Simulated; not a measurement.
# Fe2V4O8, r2SCAN: a self-consistent calculation at fixed positions

Program: an electronic-structure code (development build), plane waves with its own PAW datasets. The cell is strained, with displaced atoms. It was generated, and needn't be a real material.

## Input

Lengths are in Å, energies in eV and positions fractional. Keys for the starting density, mixing and convergence are left out.

```yaml
crystal:
  lattice:
    - [-0.002567, 4.20156, 4.226869]
    - [4.379439, -0.156278, 4.380581]
    - [4.194513, 4.170346, 0.028648]
  atoms:
    - { symbol: Fe, position: [0.994617, 0.000317, 0.986572] }
    - { symbol: Fe, position: [0.258125, 0.241656, 0.230172] }
    - { symbol: V, position: [0.605215, 0.643613, 0.631328] }
    - { symbol: V, position: [0.094099, 0.626973, 0.625659] }
    - { symbol: V, position: [0.615959, 0.618582, 0.111726] }
    - { symbol: V, position: [0.642433, 0.108961, 0.620302] }
    - { symbol: O, position: [0.377275, 0.367143, 0.392697] }
    - { symbol: O, position: [0.393352, 0.869664, 0.849884] }
    - { symbol: O, position: [0.391537, 0.385159, 0.845447] }
    - { symbol: O, position: [0.863173, 0.391502, 0.857067] }
    - { symbol: O, position: [0.874901, 0.37924, 0.380935] }
    - { symbol: O, position: [0.869075, 0.865934, 0.876203] }
    - { symbol: O, position: [0.379421, 0.841751, 0.380644] }
    - { symbol: O, position: [0.879212, 0.854898, 0.39658] }
kpoints:
  mp_grid: { grid: [4, 4, 4], shift: [0.5, 0.0, 0.5] }
magnetization:
  spin_polarized: false
scf:
  occupations: { method: fermi_dirac }
  lower_state_search: "off"
hamiltonian:
  pseudopotentials: { kind: paw }
  xc: r2scan
basis:
  ecutwfc: 500
```

## Result

- Free energy: -25191.2220 eV per cell, -1799.3730 eV per atom (its zero depends on the PAW datasets)
- Energy extrapolated to zero smearing: -25190.9360 eV per cell
- Valence electrons: 132
- k-points at the start of the run: 32
- Spin: not polarised

Electrons near each atom are the smooth valence density's integral over a sphere (radii in Å: Fe 1.40, V 1.40, O 0.95). The spheres may overlap, only waves up to 11 Å⁻¹ are summed, and the values aren't ionic charges.

| Atom | Electrons |
|---|---|
| Fe 1 | 16.07 |
| Fe 2 | 15.99 |
| V 3 | 12.67 |
| V 4 | 12.60 |
| V 5 | 12.32 |
| V 6 | 12.31 |
| O 7 | 5.69 |
| O 8 | 5.76 |
| O 9 | 5.72 |
| O 10 | 5.72 |
| O 11 | 5.67 |
| O 12 | 5.74 |
| O 13 | 5.70 |
| O 14 | 5.76 |

Long-wave Fourier components of the smooth valence density, as the integral over the cell of the density times exp(-iG·r), in electrons:

| h k l | d, Å | Re | Im |
|---|---|---|---|
| 0 1 0 | 5.133 | -1.47 | 4.83 |
| 1 0 0 | 4.894 | -2.32 | 4.02 |
| 1 1 1 | 4.889 | -0.23 | -3.10 |
| 0 0 1 | 4.847 | -1.85 | 6.06 |
| 1 1 0 | 4.285 | -0.81 | 0.24 |
| 0 1 1 | 4.282 | -3.22 | -1.22 |
| 1 0 1 | 4.260 | -3.88 | 0.36 |
| 1 2 1 | 3.094 | 22.9 | 5.07 |
| 1 -1 0 | 3.087 | 23.3 | 0.94 |
| 0 1 -1 | 3.064 | 23.3 | -2.43 |
| 2 1 1 | 2.980 | 22.8 | 0.88 |
| 1 0 -1 | 2.968 | 22.7 | -1.39 |
| 1 1 2 | 2.957 | 22.2 | 7.63 |
| 0 2 1 | 2.650 | 20.0 | 20.7 |

This state isn't known to be the ground state. Spin polarisation was switched off, and a magnetic state may lie much lower.
